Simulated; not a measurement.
# Co2B2Yb, r2SCAN: a self-consistent calculation at fixed positions

Program: an electronic-structure code (development build), plane waves with its own PAW datasets. The cell is a known structure type with other elements put in, then strained and with its atoms displaced. It was generated, and needn't be a real material.

## Input

Lengths are in Å, energies in eV and positions fractional. Keys for the starting density, mixing and convergence are left out.

```yaml
crystal:
  lattice:
    - [-0.037308, 3.60057, 0.002435]
    - [3.607928, -0.037308, -0.009651]
    - [1.797879, 1.77846, -4.488409]
  atoms:
    - { symbol: Co, position: [0.713681, 0.272707, 0.506991] }
    - { symbol: Co, position: [0.251706, 0.762287, 0.478647] }
    - { symbol: B, position: [0.378173, 0.399373, 0.248482] }
    - { symbol: B, position: [0.619933, 0.650155, 0.721868] }
    - { symbol: Yb, position: [0.997552, 0.000569, 0.995107] }
kpoints:
  mp_grid: { grid: [5, 5, 4], shift: [0.0, 0.5, 0.5] }
magnetization:
  spin_polarized: false
scf:
  occupations: { method: methfessel_paxton, width: 0.0143 }
  lower_state_search: standard
hamiltonian:
  pseudopotentials: { kind: paw }
  xc: r2scan
basis:
  ecutwfc: 500
```

## Result

- Free energy: -24383.6227 eV per cell, -4876.7245 eV per atom (its zero depends on the PAW datasets)
- Energy extrapolated to zero smearing: -24383.6227 eV per cell
- Valence electrons: 64
- k-points at the start of the run: 50
- Spin: not polarised

Electrons near each atom are the smooth valence density's integral over a sphere (radii in Å: Co 1.39, B 1.15, Yb 1.40). The spheres may overlap, only waves up to 11 Å⁻¹ are summed, and the values aren't ionic charges.

| Atom | Electrons |
|---|---|
| Co 1 | 17.34 |
| Co 2 | 17.33 |
| B 3 | 2.87 |
| B 4 | 2.90 |
| Yb 5 | 22.14 |

Long-wave Fourier components of the smooth valence density, as its integral over the cell times exp(-iG·r), in electrons:

| h k l | d, Å | Re | Im |
|---|---|---|---|
| 0 0 1 | 4.485 | -9.95 | -0.75 |
| 0 1 1 | 3.353 | 18.7 | 0.41 |
| 1 0 0 | 3.342 | 11.9 | -0.09 |
| 0 1 0 | 3.341 | 14.4 | 0.40 |
| 1 0 1 | 3.339 | 16.2 | 0.73 |
| 1 -1 0 | 2.575 | -5.44 | -4.36 |
| 1 1 1 | 2.522 | -6.24 | -0.51 |
| 0 1 2 | 2.308 | 10.4 | 0.91 |
| 1 0 -1 | 2.301 | 19.2 | -0.03 |
| 1 0 2 | 2.299 | 16.0 | 1.54 |
| 0 1 -1 | 2.296 | 13.5 | -0.58 |
| 0 0 2 | 2.242 | 32.2 | 2.39 |
| 1 -1 -1 | 2.238 | 33.1 | 3.35 |
| 1 -1 1 | 2.228 | 33.1 | 6.06 |

This state isn't known to be the ground state.
